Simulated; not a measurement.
# CdZnAu2O4Cs2, r2SCAN: a self-consistent calculation at fixed positions

Program: an electronic-structure code (development build), plane waves with its own PAW datasets. The cell is a crystal's, with a point defect. It was generated, and needn't be a real material.

## Input

Lengths are in Å, energies in eV and positions fractional. Keys for the starting density, mixing and convergence are left out.

```yaml
crystal:
  lattice:
    - [5.873526, 0.003471, -0.063663]
    - [2.933058, -6.358314, -0.21995]
    - [0.058379, -0.161601, -5.135698]
  atoms:
    - { symbol: Cd, position: [0.780431, 0.984771, 0.498781] }
    - { symbol: Zn, position: [0.258269, 0.028054, 0.517516] }
    - { symbol: Au, position: [0.50764, 0.00156, 0.958425] }
    - { symbol: Au, position: [0.982583, 0.978975, 0.012977] }
    - { symbol: O, position: [0.566939, 0.782319, 0.702953] }
    - { symbol: O, position: [0.855268, 0.23159, 0.669855] }
    - { symbol: O, position: [0.361042, 0.214292, 0.305234] }
    - { symbol: O, position: [0.107724, 0.764524, 0.263668] }
    - { symbol: Cs, position: [0.247335, 0.507976, 0.757075] }
    - { symbol: Cs, position: [0.730092, 0.517803, 0.211888] }
kpoints:
  mp_grid: { grid: [4, 3, 4], shift: [0.5, 0.5, 0.5] }
magnetization:
  spin_polarized: false
scf:
  occupations: { method: fermi_dirac }
  lower_state_search: "off"
hamiltonian:
  pseudopotentials: { kind: paw }
  xc: r2scan
basis:
  ecutwfc: 500
```

## Result

- Free energy: -51564.7498 eV per cell, -5156.4750 eV per atom (its zero depends on the PAW datasets)
- Energy extrapolated to zero smearing: -51564.7497 eV per cell
- Valence electrons: 112
- k-points at the start of the run: 24
- Spin: not polarised

Electrons near each atom are the smooth valence density's integral over a sphere (radii in Å: Cd 1.40, Zn 1.40, Au 1.40, O 0.95, Cs 1.40). The spheres may overlap, only waves up to 11 Å⁻¹ are summed, and the values aren't ionic charges.

| Atom | Electrons |
|---|---|
| Cd 1 | 18.78 |
| Zn 2 | 11.35 |
| Au 3 | 18.00 |
| Au 4 | 18.26 |
| O 5 | 5.61 |
| O 6 | 5.52 |
| O 7 | 5.56 |
| O 8 | 5.70 |
| Cs 9 | 6.71 |
| Cs 10 | 6.71 |

Long-wave Fourier components of the smooth valence density, as its integral over the cell times exp(-iG·r), in electrons:

| h k l | d, Å | Re | Im |
|---|---|---|---|
| 0 1 0 | 6.351 | 52.2 | 2.92 |
| 1 0 0 | 5.335 | 1.07 | 7.95 |
| 1 1 0 | 5.326 | -0.46 | 10.9 |
| 0 0 1 | 5.128 | -1.13 | 3.40 |
| 0 1 1 | 4.114 | 1.49 | 7.76 |
| 0 1 -1 | 3.876 | -0.08 | 1.03 |
| 1 1 1 | 3.781 | 5.39 | -4.65 |
| 1 0 -1 | 3.707 | 1.31 | 3.00 |
| 1 0 1 | 3.687 | -4.48 | -10.3 |
| 1 1 -1 | 3.612 | -4.31 | 1.46 |
| 1 -1 0 | 3.438 | 3.69 | 5.67 |
| 1 2 0 | 3.431 | -5.08 | 12.4 |
| 0 2 0 | 3.175 | 34.7 | 1.09 |
| 1 2 1 | 2.938 | 23.3 | -0.71 |

This state isn't known to be the ground state.
